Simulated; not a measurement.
# La2Pd2K2O6, PBE: a self-consistent calculation at fixed positions

Program: an electronic-structure code (development build), plane waves with its own PAW datasets. The cell is strained, with displaced atoms. It was generated, and needn't be a real material.

## Input

Lengths are in Å, energies in eV and positions fractional. Keys for the starting density, mixing and convergence are left out.

```yaml
crystal:
  lattice:
    - [0.036695, 4.045901, -0.005795]
    - [6.874493, -1.961133, 0.074513]
    - [1.984633, 0.028909, -7.229551]
  atoms:
    - { symbol: La, position: [0.621615, 0.259552, 0.909458] }
    - { symbol: La, position: [0.388414, 0.693003, 0.088754] }
    - { symbol: Pd, position: [0.988363, 0.016809, 0.213116] }
    - { symbol: Pd, position: [0.98867, 0.969437, 0.775544] }
    - { symbol: K, position: [0.302937, 0.691379, 0.55557] }
    - { symbol: K, position: [0.618619, 0.298602, 0.434399] }
    - { symbol: O, position: [0.857804, 0.676338, 0.842442] }
    - { symbol: O, position: [0.165332, 0.335303, 0.170693] }
    - { symbol: O, position: [0.493467, 0.980473, 0.829574] }
    - { symbol: O, position: [0.458385, 0.025696, 0.232544] }
    - { symbol: O, position: [0.098962, 0.293992, 0.726561] }
    - { symbol: O, position: [0.847622, 0.677159, 0.283154] }
kpoints:
  mp_grid: { grid: [5, 3, 3], shift: [0.5, 0.5, 0.0] }
magnetization:
  spin_polarized: false
scf:
  occupations: { method: fermi_dirac }
  lower_state_search: "off"
hamiltonian:
  pseudopotentials: { kind: paw }
  xc: pbe
basis:
  ecutwfc: 420
```

## Result

- Free energy: -32933.2724 eV per cell, -2744.4394 eV per atom (its zero depends on the PAW datasets)
- Energy extrapolated to zero smearing: -32933.2567 eV per cell
- Valence electrons: 112
- k-points at the start of the run: 23
- Spin: not polarised

Electrons near each atom are the smooth valence density's integral over a sphere (radii in Å: La 1.40, Pd 1.40, K 1.40, O 0.95). The spheres may overlap, only waves up to 11 Å⁻¹ are summed, and the values aren't ionic charges.

| Atom | Electrons |
|---|---|
| La 1 | 8.37 |
| La 2 | 8.25 |
| Pd 3 | 17.45 |
| Pd 4 | 17.53 |
| K 5 | 7.87 |
| K 6 | 7.89 |
| O 7 | 5.60 |
| O 8 | 5.56 |
| O 9 | 5.73 |
| O 10 | 5.67 |
| O 11 | 5.62 |
| O 12 | 5.58 |

Long-wave Fourier components of the smooth valence density, as its integral over the cell times exp(-iG·r), in electrons:

| h k l | d, Å | Re | Im |
|---|---|---|---|
| 0 0 1 | 7.250 | 14.2 | -1.07 |
| 0 1 0 | 6.665 | 25.2 | 0.27 |
| 0 1 1 | 5.680 | 7.87 | 2.05 |
| 0 1 -1 | 4.382 | 10.2 | -1.51 |
| 1 0 0 | 3.889 | 15.1 | -0.12 |
| 1 -1 0 | 3.853 | 13.0 | -1.32 |
| 0 0 2 | 3.625 | -32.6 | 2.94 |
| 0 1 2 | 3.591 | -25.3 | 3.08 |
| 1 0 1 | 3.543 | 1.64 | 4.92 |
| 1 -1 -1 | 3.507 | 4.45 | 4.09 |
| 0 2 1 | 3.371 | -1.52 | -3.51 |
| 0 2 0 | 3.333 | 3.58 | -2.33 |
| 1 0 -1 | 3.322 | 4.39 | -1.82 |
| 1 -1 1 | 3.307 | 6.80 | 0.20 |

This state isn't known to be the ground state.
